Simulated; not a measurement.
# TbP, PBEsol: a self-consistent calculation at fixed positions

Program: an electronic-structure code (development build), plane waves with its own PAW datasets. The cell is a known structure type with other elements put in, at an estimated volume. It was generated, and needn't be a real material.

## Input

Lengths are in Å, energies in eV and positions fractional. Keys for the starting density, mixing and convergence are left out.

```yaml
crystal:
  lattice:
    - [0.0, 2.817448, 2.817448]
    - [2.817448, 0.0, 2.817448]
    - [2.817448, 2.817448, 0.0]
  atoms:
    - { symbol: Tb, position: [0.0, 0.0, 0.0] }
    - { symbol: P, position: [0.5, 0.5, 0.5] }
kpoints:
  mp_grid: { grid: [6, 6, 6], shift: [0.0, 0.0, 0.0] }
magnetization:
  spin_polarized: false
scf:
  occupations: { method: fermi_dirac, width: 0.0494 }
  lower_state_search: "off"
hamiltonian:
  pseudopotentials: { kind: paw }
  xc: pbesol
basis:
  ecutwfc: 420
```

## Result

- Free energy: -10574.8134 eV per cell, -5287.4067 eV per atom (its zero depends on the PAW datasets)
- Energy extrapolated to zero smearing: -10574.6535 eV per cell
- Valence electrons: 24
- k-points at the start of the run: 16
- Spin: not polarised

Electrons near each atom are the smooth valence density's integral over a sphere (radii in Å: Tb 1.40, P 1.39). The spheres may overlap, only waves up to 11 Å⁻¹ are summed, and the values aren't ionic charges.

| Atom | Electrons |
|---|---|
| Tb 1 | 16.89 |
| P 2 | 4.56 |

Long-wave Fourier components of the smooth valence density, as its integral over the cell times exp(-iG·r), in electrons:

| h k l | d, Å | Re | Im |
|---|---|---|---|
| 0 0 1 | 3.253 | 10.2 | 0.00 |
| 0 1 0 | 3.253 | 10.2 | 0.00 |
| 1 0 0 | 3.253 | 10.2 | 0.00 |
| 1 1 1 | 3.253 | 10.2 | 0.00 |
| 0 1 1 | 2.817 | 12.6 | 0.00 |
| 1 0 1 | 2.817 | 12.6 | 0.00 |
| 1 1 0 | 2.817 | 12.6 | 0.00 |
| 0 1 -1 | 1.992 | 7.92 | 0.00 |
| 1 0 -1 | 1.992 | 7.92 | 0.00 |
| 1 1 2 | 1.992 | 7.92 | 0.00 |
| 1 2 1 | 1.992 | 7.92 | 0.00 |
| 1 -1 0 | 1.992 | 7.92 | 0.00 |
| 2 1 1 | 1.992 | 7.92 | 0.00 |
| 0 1 2 | 1.699 | 6.06 | 0.00 |

This state isn't known to be the ground state.
